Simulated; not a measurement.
# Sr2Pd4, PBE: a self-consistent calculation at fixed positions

Program: an electronic-structure code (development build), plane waves with its own PAW datasets. The cell matches entry 1523821 of the Crystallography Open Database, at 1.033 times its volume per atom.

## Input

Lengths are in Å, energies in eV and positions fractional. Keys for the starting density, mixing and convergence are left out.

```yaml
crystal:
  lattice:
    - [0.0, 3.942948, 3.942948]
    - [3.942948, 0.0, 3.942948]
    - [3.942948, 3.942948, 0.0]
  atoms:
    - { symbol: Sr, position: [0.0, 0.0, 0.0] }
    - { symbol: Sr, position: [0.25, 0.25, 0.25] }
    - { symbol: Pd, position: [0.625, 0.625, 0.625] }
    - { symbol: Pd, position: [0.125, 0.625, 0.625] }
    - { symbol: Pd, position: [0.625, 0.625, 0.125] }
    - { symbol: Pd, position: [0.625, 0.125, 0.625] }
kpoints:
  mp_grid: { grid: [4, 4, 4], shift: [0.0, 0.0, 0.0] }
magnetization:
  spin_polarized: false
scf:
  occupations: { method: fermi_dirac }
  lower_state_search: "off"
hamiltonian:
  pseudopotentials: { kind: paw }
  xc: pbe
basis:
  ecutwfc: 420
```

## Result

- Free energy: -34983.6895 eV per cell, -5830.6149 eV per atom (its zero depends on the PAW datasets)
- Energy extrapolated to zero smearing: -34983.6431 eV per cell
- Valence electrons: 92
- k-points at the start of the run: 8
- Spin: not polarised

Electrons near each atom are the smooth valence density's integral over a sphere (radii in Å: Sr 1.40, Pd 1.40). The spheres may overlap, only waves up to 11 Å⁻¹ are summed, and the values aren't ionic charges.

| Atom | Electrons |
|---|---|
| Sr 1 | 8.12 |
| Sr 2 | 8.12 |
| Pd 3 | 17.30 |
| Pd 4 | 17.30 |
| Pd 5 | 17.30 |
| Pd 6 | 17.30 |

Long-wave Fourier components of the smooth valence density, as its integral over the cell times exp(-iG·r), in electrons:

| h k l | d, Å | Re | Im |
|---|---|---|---|
| 0 1 0 | 4.553 | -14.2 | 14.2 |
| 1 0 0 | 4.553 | -14.2 | 14.2 |
| 1 1 1 | 4.553 | -14.2 | -14.2 |
| 0 0 1 | 4.553 | -14.2 | 14.2 |
| 1 -1 0 | 2.788 | 8.33 | 0.00 |
| 0 1 -1 | 2.788 | 8.33 | 0.00 |
| 1 0 -1 | 2.788 | 8.33 | 0.00 |
| 1 1 2 | 2.788 | 8.33 | 0.00 |
| 1 2 1 | 2.788 | 8.33 | 0.00 |
| 2 1 1 | 2.788 | 8.33 | 0.00 |
| 0 2 1 | 2.378 | 16.5 | 16.5 |
| 2 0 1 | 2.378 | 16.5 | 16.5 |
| 2 2 1 | 2.378 | 16.5 | -16.5 |
| 0 1 2 | 2.378 | 16.5 | 16.5 |

This state isn't known to be the ground state.
